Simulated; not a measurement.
# Hf2F4, a composed functional: a self-consistent calculation at fixed positions

Program: an electronic-structure code (development build), plane waves with its own PAW datasets. The cell is a known structure type with other elements put in, at an estimated volume. It was generated, and needn't be a real material.

## Input

Lengths are in Å, energies in eV and positions fractional. Keys for the starting density, mixing and convergence are left out.

```yaml
crystal:
  lattice:
    - [5.185162, 0.0, 0.0]
    - [0.0, 5.185162, 0.0]
    - [0.0, 0.0, 3.521641]
  atoms:
    - { symbol: Hf, position: [0.0, 0.0, 0.0] }
    - { symbol: Hf, position: [0.5, 0.5, 0.5] }
    - { symbol: F, position: [0.305, 0.305, 0.0] }
    - { symbol: F, position: [0.195, 0.805, 0.5] }
    - { symbol: F, position: [0.695, 0.695, 0.0] }
    - { symbol: F, position: [0.805, 0.195, 0.5] }
kpoints:
  mp_grid: { grid: [2, 2, 4], shift: [0, 0, 0] }
magnetization:
  spin_polarized: false
scf:
  occupations: { method: fermi_dirac }
hamiltonian:
  pseudopotentials: { kind: paw }
  xc: { exchange: pbe, correlation: pbe, exx: { coeff: 0.131 } }
basis:
  ecutwfc: 420
```

## Result

The hybrid ran on the mesh above. Its free energy and density were then corrected to a 4×4×5 mesh, by adding the change that a PBE run showed between the two meshes.

- Free energy: -34674.5588 eV per cell, -5779.0931 eV per atom (its zero depends on the PAW datasets)
- Valence electrons: 80
- k-points at the start of the run: 9
- Spin: not polarised

Electrons near each atom are the smooth valence density's integral over a sphere (radii in Å: Hf 1.40, F 0.96). The spheres may overlap, only waves up to 11 Å⁻¹ are summed, and the values aren't ionic charges.

| Atom | Electrons |
|---|---|
| Hf 1 | 23.84 |
| Hf 2 | 23.84 |
| F 3 | 6.75 |
| F 4 | 6.75 |
| F 5 | 6.75 |
| F 6 | 6.75 |

Long-wave Fourier components of the smooth valence density, as its integral over the cell times exp(-iG·r), in electrons:

| h k l | d, Å | Re | Im |
|---|---|---|---|
| 1 1 0 | 3.667 | 41.5 | 0.00 |
| 1 -1 0 | 3.667 | 41.5 | 0.00 |
| 0 1 1 | 2.913 | 26.7 | 0.00 |
| 0 1 -1 | 2.913 | 26.7 | 0.00 |
| 1 0 1 | 2.913 | 26.7 | 0.00 |
| 1 0 -1 | 2.913 | 26.7 | 0.00 |
| 0 2 0 | 2.593 | 15.8 | 0.00 |
| 2 0 0 | 2.593 | 15.8 | 0.00 |
| 1 1 1 | 2.540 | -17.2 | 0.00 |
| 1 1 -1 | 2.540 | -17.2 | 0.00 |
| 1 -1 1 | 2.540 | 17.2 | 0.00 |
| 1 -1 -1 | 2.540 | 17.2 | 0.00 |
| 1 2 0 | 2.319 | 11.1 | 0.00 |
| 1 -2 0 | 2.319 | -11.1 | 0.00 |

This state isn't known to be the ground state.
